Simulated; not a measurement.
# PrPb3, HSE06: a self-consistent calculation at fixed positions

Program: an electronic-structure code (development build), plane waves with its own PAW datasets. The cell is a known structure type with other elements put in, at an estimated volume. It was generated, and needn't be a real material.

## Input

Lengths are in Å, energies in eV and positions fractional. Keys for the starting density, mixing and convergence are left out.

```yaml
crystal:
  lattice:
    - [4.940428, 0.0, 0.0]
    - [0.0, 4.940428, 0.0]
    - [0.0, 0.0, 4.940428]
  atoms:
    - { symbol: Pr, position: [0.0, 0.0, 0.0] }
    - { symbol: Pb, position: [0.0, 0.5, 0.5] }
    - { symbol: Pb, position: [0.5, 0.0, 0.5] }
    - { symbol: Pb, position: [0.5, 0.5, 0.0] }
kpoints:
  mp_grid: { grid: [2, 2, 2], shift: [0, 0, 0] }
magnetization:
  spin_polarized: false
scf:
  occupations: { method: cold, width: 0.0584 }
hamiltonian:
  pseudopotentials: { kind: paw }
  xc: hse06
basis:
  ecutwfc: 420
```

## Result

The hybrid ran on the mesh above. Its free energy and density were then corrected to a 4×4×4 mesh, by adding the change that a PBE run showed between the two meshes.

- Free energy: -42667.6501 eV per cell, -10666.9125 eV per atom (its zero depends on the PAW datasets)
- Valence electrons: 55
- Spin: not polarised

Electrons near each atom are the smooth valence density's integral over a sphere (radii in Å: Pr 1.40, Pb 1.40). The spheres may overlap, only waves up to 11 Å⁻¹ are summed, and the values aren't ionic charges.

| Atom | Electrons |
|---|---|
| Pr 1 | 10.30 |
| Pb 2 | 12.01 |
| Pb 3 | 12.01 |
| Pb 4 | 12.04 |

Long-wave Fourier components of the smooth valence density, as its integral over the cell times exp(-iG·r), in electrons:

| h k l | d, Å | Re | Im |
|---|---|---|---|
| 0 0 1 | 4.940 | -1.72 | 0.00 |
| 0 1 0 | 4.940 | -1.74 | 0.00 |
| 1 0 0 | 4.940 | -1.74 | 0.00 |
| 0 1 1 | 3.493 | -2.03 | 0.00 |
| 0 1 -1 | 3.493 | -2.03 | 0.00 |
| 1 0 1 | 3.493 | -2.03 | 0.00 |
| 1 0 -1 | 3.493 | -2.03 | 0.00 |
| 1 1 0 | 3.493 | -2.01 | 0.00 |
| 1 -1 0 | 3.493 | -2.01 | 0.00 |
| 1 1 1 | 2.852 | 26.3 | 0.00 |
| 1 1 -1 | 2.852 | 26.3 | 0.00 |
| 1 -1 1 | 2.852 | 26.3 | 0.00 |
| 1 -1 -1 | 2.852 | 26.3 | 0.00 |
| 0 0 2 | 2.470 | 21.8 | 0.00 |

A later search on this cell and these settings reached a state 81 meV per atom lower, so the state above isn't the ground state.
